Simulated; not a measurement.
# Cl6Hg2Pb2, PBE: a self-consistent calculation at fixed positions

Program: an electronic-structure code (development build), plane waves with its own PAW datasets. The cell is a known structure type with other elements put in, at an estimated volume. It was generated, and needn't be a real material.

## Input

Lengths are in Å, energies in eV and positions fractional. Keys for the starting density, mixing and convergence are left out.

```yaml
crystal:
  lattice:
    - [4.104026, 0.0, 0.0]
    - [2.052013, -6.604154, 0.0]
    - [0.0, 0.0, -10.521391]
  atoms:
    - { symbol: Cl, position: [0.9224, 0.1552, 0.75] }
    - { symbol: Cl, position: [0.0776, 0.8448, 0.25] }
    - { symbol: Hg, position: [0.2489, 0.5022, 0.75] }
    - { symbol: Hg, position: [0.7511, 0.4978, 0.25] }
    - { symbol: Cl, position: [0.6436, 0.7128, 0.9435] }
    - { symbol: Cl, position: [0.3564, 0.2872, 0.4435] }
    - { symbol: Cl, position: [0.3564, 0.2872, 0.0565] }
    - { symbol: Cl, position: [0.6436, 0.7128, 0.5565] }
    - { symbol: Pb, position: [0.0, 0.0, 0.0] }
    - { symbol: Pb, position: [0.0, 0.0, 0.5] }
kpoints:
  mp_grid: { grid: [5, 3, 2], shift: [0.0, 0.0, 0.0] }
magnetization:
  spin_polarized: false
scf:
  occupations: { method: fermi_dirac }
  lower_state_search: "off"
hamiltonian:
  pseudopotentials: { kind: paw }
  xc: pbe
basis:
  ecutwfc: 420
```

## Result

- Free energy: -57923.7354 eV per cell, -5792.3735 eV per atom (its zero depends on the PAW datasets)
- Energy extrapolated to zero smearing: -57923.6232 eV per cell
- Valence electrons: 110
- k-points at the start of the run: 16
- Spin: not polarised

Electrons near each atom are the smooth valence density's integral over a sphere (radii in Å: Cl 1.28, Hg 1.40, Pb 1.40). The spheres may overlap, only waves up to 11 Å⁻¹ are summed, and the values aren't ionic charges.

| Atom | Electrons |
|---|---|
| Cl 1 | 6.17 |
| Cl 2 | 6.17 |
| Hg 3 | 18.33 |
| Hg 4 | 18.33 |
| Cl 5 | 6.15 |
| Cl 6 | 6.15 |
| Cl 7 | 6.15 |
| Cl 8 | 6.15 |
| Pb 9 | 11.82 |
| Pb 10 | 11.82 |

Long-wave Fourier components of the smooth valence density, as its integral over the cell times exp(-iG·r), in electrons:

| h k l | d, Å | Re | Im |
|---|---|---|---|
| 0 1 0 | 6.604 | -10.9 | 0.00 |
| 0 1 1 | 5.593 | 1.26 | 0.00 |
| 0 1 -1 | 5.593 | -1.26 | 0.00 |
| 0 0 2 | 5.261 | -6.12 | 0.00 |
| 0 1 2 | 4.115 | 40.7 | 0.00 |
| 0 1 -2 | 4.115 | 40.7 | 0.00 |
| 1 0 0 | 3.919 | 15.3 | 0.00 |
| 1 1 0 | 3.919 | 15.3 | 0.00 |
| 1 0 1 | 3.673 | 19.8 | 0.00 |
| 1 0 -1 | 3.673 | -19.8 | 0.00 |
| 1 1 1 | 3.673 | -19.8 | 0.00 |
| 1 1 -1 | 3.673 | 19.8 | 0.00 |
| 0 2 0 | 3.302 | 26.0 | 0.00 |
| 0 2 1 | 3.151 | 10.0 | 0.00 |

This state isn't known to be the ground state.
